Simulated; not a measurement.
# Cu2Ir4S8, PBE: a self-consistent calculation at fixed positions

Program: an electronic-structure code (development build), plane waves with its own PAW datasets. The cell is a slab in vacuum. It was generated, and needn't be a real material.

## Input

Lengths are in Å, energies in eV and positions fractional. Keys for the starting density, mixing and convergence are left out.

```yaml
crystal:
  lattice:
    - [6.800179, 0.0, 0.0]
    - [0.118592, -6.936606, 0.0]
    - [0.0, 0.0, 22.80272803]
  atoms:
    - { symbol: Cu, position: [0.445966, 0.439392, 0.59064759] }
    - { symbol: Cu, position: [0.447564, 0.958704, 0.4753318] }
    - { symbol: Ir, position: [0.963426, 0.195085, 0.52797123] }
    - { symbol: Ir, position: [0.685341, 0.444905, 0.42178672] }
    - { symbol: Ir, position: [0.959689, 0.691422, 0.53581932] }
    - { symbol: Ir, position: [0.20831, 0.434709, 0.41653318] }
    - { symbol: S, position: [0.450624, 0.695537, 0.40935241] }
    - { symbol: S, position: [0.723007, 0.449207, 0.51906529] }
    - { symbol: S, position: [0.437055, 0.200737, 0.4105316] }
    - { symbol: S, position: [0.181778, 0.449575, 0.52159212] }
    - { symbol: S, position: [0.948886, 0.203626, 0.42855745] }
    - { symbol: S, position: [0.716691, 0.960628, 0.53838569] }
    - { symbol: S, position: [0.932075, 0.684543, 0.42704189] }
    - { symbol: S, position: [0.198187, 0.947012, 0.53153968] }
kpoints:
  mp_grid: { grid: [3, 3, 1], shift: [0.5, 0.5, 0.0] }
magnetization:
  spin_polarized: false
scf:
  occupations: { method: fermi_dirac }
hamiltonian:
  pseudopotentials: { kind: paw }
  xc: pbe
basis:
  ecutwfc: 420
efield:
  axis: 3
  dipole_correction: true
```

## Result

- Free energy: -68206.1597 eV per cell, -4871.8686 eV per atom (its zero depends on the PAW datasets)
- Energy extrapolated to zero smearing: -68205.9806 eV per cell
- Valence electrons: 154
- k-points at the start of the run: 5
- Spin: not polarised

Electrons near each atom are the smooth valence density's integral over a sphere (radii in Å: Cu 1.40, Ir 1.40, S 1.32). The spheres may overlap, only waves up to 11 Å⁻¹ are summed, and the values aren't ionic charges.

| Atom | Electrons |
|---|---|
| Cu 1 | 18.08 |
| Cu 2 | 18.85 |
| Ir 3 | 16.20 |
| Ir 4 | 16.11 |
| Ir 5 | 16.02 |
| Ir 6 | 16.00 |
| S 7 | 5.32 |
| S 8 | 5.60 |
| S 9 | 5.51 |
| S 10 | 5.61 |
| S 11 | 5.43 |
| S 12 | 5.35 |
| S 13 | 5.26 |
| S 14 | 5.50 |

Long-wave Fourier components of the smooth valence density, as its integral over the cell times exp(-iG·r), in electrons:

| h k l | d, Å | Re | Im |
|---|---|---|---|
| 0 0 1 | 22.803 | -141 | -9.89 |
| 0 0 2 | 11.401 | 106 | 15.3 |
| 0 0 3 | 7.601 | -59.6 | -13.9 |
| 0 1 0 | 6.937 | -28.2 | -13.8 |
| 1 0 0 | 6.799 | -4.68 | -4.46 |
| 0 1 1 | 6.636 | 20.0 | 14.5 |
| 0 1 -1 | 6.636 | 24.1 | 8.48 |
| 1 0 1 | 6.516 | 1.47 | 4.68 |
| 1 0 -1 | 6.516 | 2.28 | 1.68 |
| 0 1 2 | 5.926 | -2.30 | -10.2 |
| 0 1 -2 | 5.926 | -9.52 | -0.63 |
| 1 0 2 | 5.840 | 6.18 | -4.20 |
| 1 0 -2 | 5.840 | 4.35 | 4.32 |
| 0 0 4 | 5.701 | 16.1 | 6.47 |

This state isn't known to be the ground state.
